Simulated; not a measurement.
# ZnIn2Te4, a composed functional: a self-consistent calculation at fixed positions

Program: an electronic-structure code (development build), plane waves with its own PAW datasets. The cell is a known structure type with other elements put in, at an estimated volume. It was generated, and needn't be a real material.

## Input

Lengths are in Å, energies in eV and positions fractional. Keys for the starting density, mixing and convergence are left out.

```yaml
crystal:
  lattice:
    - [0.0, 6.076446, 0.0]
    - [6.076446, 0.0, 0.0]
    - [3.038223, 3.038223, -6.072039]
  atoms:
    - { symbol: Zn, position: [0.0, 0.0, 0.0] }
    - { symbol: In, position: [0.5, 0.5, 0.0] }
    - { symbol: In, position: [0.75, 0.25, 0.5] }
    - { symbol: Te, position: [0.37, 0.39, 0.74] }
    - { symbol: Te, position: [0.61, 0.11, 0.26] }
    - { symbol: Te, position: [0.89, 0.87, 0.74] }
    - { symbol: Te, position: [0.13, 0.63, 0.26] }
kpoints:
  mp_grid: { grid: [4, 4, 3], shift: [0.5, 0.5, 0.0] }
magnetization:
  spin_polarized: false
scf:
  occupations: { method: fermi_dirac, width: 0.0455 }
  lower_state_search: "off"
hamiltonian:
  pseudopotentials: { kind: paw }
  xc: { exchange: { pbe: 0.48, b88: 0.52 }, correlation: vwn5 }
basis:
  ecutwfc: 420
```

## Result

- Free energy: -42891.9822 eV per cell, -6127.4260 eV per atom (its zero depends on the PAW datasets)
- Energy extrapolated to zero smearing: -42891.9822 eV per cell
- Valence electrons: 102
- k-points at the start of the run: 24
- Spin: not polarised

Electrons near each atom are the smooth valence density's integral over a sphere (radii in Å: Zn 1.40, In 1.40, Te 1.40). The spheres may overlap, only waves up to 11 Å⁻¹ are summed, and the values aren't ionic charges.

| Atom | Electrons |
|---|---|
| Zn 1 | 11.21 |
| In 2 | 11.68 |
| In 3 | 11.67 |
| Te 4 | 14.30 |
| Te 5 | 14.30 |
| Te 6 | 14.30 |
| Te 7 | 14.30 |

Long-wave Fourier components of the smooth valence density, as its integral over the cell times exp(-iG·r), in electrons:

| h k l | d, Å | Re | Im |
|---|---|---|---|
| 0 0 1 | 6.072 | 7.29 | 0.00 |
| 0 1 0 | 5.434 | -0.12 | -8.14 |
| 0 1 1 | 5.434 | -0.12 | 8.14 |
| 1 0 0 | 5.434 | -0.12 | 8.14 |
| 1 0 1 | 5.434 | -0.12 | -8.14 |
| 1 1 1 | 4.297 | 9.53 | 0.00 |
| 1 -1 0 | 4.297 | 9.53 | 0.00 |
| 1 1 0 | 3.507 | 26.3 | 42.6 |
| 1 1 2 | 3.507 | 26.3 | -42.6 |
| 1 -1 1 | 3.507 | 26.3 | 42.6 |
| 1 -1 -1 | 3.507 | 26.3 | -42.6 |
| 0 1 2 | 3.369 | 0.69 | -9.81 |
| 0 1 -1 | 3.369 | 0.69 | 9.81 |
| 1 0 2 | 3.369 | 0.69 | 9.81 |

This state isn't known to be the ground state.
